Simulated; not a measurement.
# YPd2Sn, a composed functional: a self-consistent calculation at fixed positions

Program: an electronic-structure code (development build), plane waves with its own PAW datasets. The cell is strained, with displaced atoms. It was generated, and needn't be a real material.

## Input

Lengths are in Å, energies in eV and positions fractional. Keys for the starting density, mixing and convergence are left out.

```yaml
crystal:
  lattice:
    - [0.035341, 3.338394, 3.370152]
    - [3.418616, 0.005566, 3.399927]
    - [3.371785, 3.321338, 0.052397]
  atoms:
    - { symbol: "Y", position: [0.492338, 0.500645, 0.45711] }
    - { symbol: Pd, position: [0.387358, 0.221693, 0.187564] }
    - { symbol: Pd, position: [0.734305, 0.781442, 0.746794] }
    - { symbol: Sn, position: [0.028441, 0.000408, 0.948156] }
kpoints:
  mp_grid: { grid: [5, 5, 5], shift: [0.5, 0.0, 0.0] }
magnetization:
  spin_polarized: false
scf:
  occupations: { method: fermi_dirac }
  lower_state_search: "off"
hamiltonian:
  pseudopotentials: { kind: paw }
  xc:
    exchange: { pbe: { weight: 1.0, kappa: 1.194, mu: 0.1743 } }
    correlation: { pbe: { weight: 1.0, beta: 0.0696 } }
basis:
  ecutwfc: 420
```

## Result

- Free energy: -23694.5926 eV per cell, -5923.6482 eV per atom (its zero depends on the PAW datasets)
- Energy extrapolated to zero smearing: -23694.5587 eV per cell
- Valence electrons: 61
- k-points at the start of the run: 63
- Spin: not polarised

Electrons near each atom are the smooth valence density's integral over a sphere (radii in Å: Y 1.40, Pd 1.40, Sn 1.40). The spheres may overlap, only waves up to 11 Å⁻¹ are summed, and the values aren't ionic charges.

| Atom | Electrons |
|---|---|
| Y 1 | 9.08 |
| Pd 2 | 17.48 |
| Pd 3 | 17.40 |
| Sn 4 | 12.41 |

Long-wave Fourier components of the smooth valence density, as the integral over the cell of the density times exp(-iG·r), in electrons:

| h k l | d, Å | Re | Im |
|---|---|---|---|
| 1 1 1 | 3.909 | 6.22 | -1.26 |
| 0 1 0 | 3.900 | 8.24 | -0.04 |
| 1 0 0 | 3.855 | -8.92 | 2.67 |
| 0 0 1 | 3.829 | 7.77 | 2.39 |
| 0 1 1 | 3.377 | -8.95 | -0.19 |
| 1 1 0 | 3.358 | -7.68 | 7.96 |
| 1 0 1 | 3.327 | -9.36 | 7.41 |
| 1 2 1 | 2.411 | 28.6 | -1.58 |
| 1 -1 0 | 2.374 | 23.7 | -6.24 |
| 2 1 1 | 2.372 | 23.0 | -7.19 |
| 1 1 2 | 2.366 | 27.2 | 5.32 |
| 0 1 -1 | 2.355 | 27.6 | -7.00 |
| 1 0 -1 | 2.353 | 21.2 | -11.9 |
| 0 2 1 | 2.047 | -5.80 | -0.58 |

This state isn't known to be the ground state.
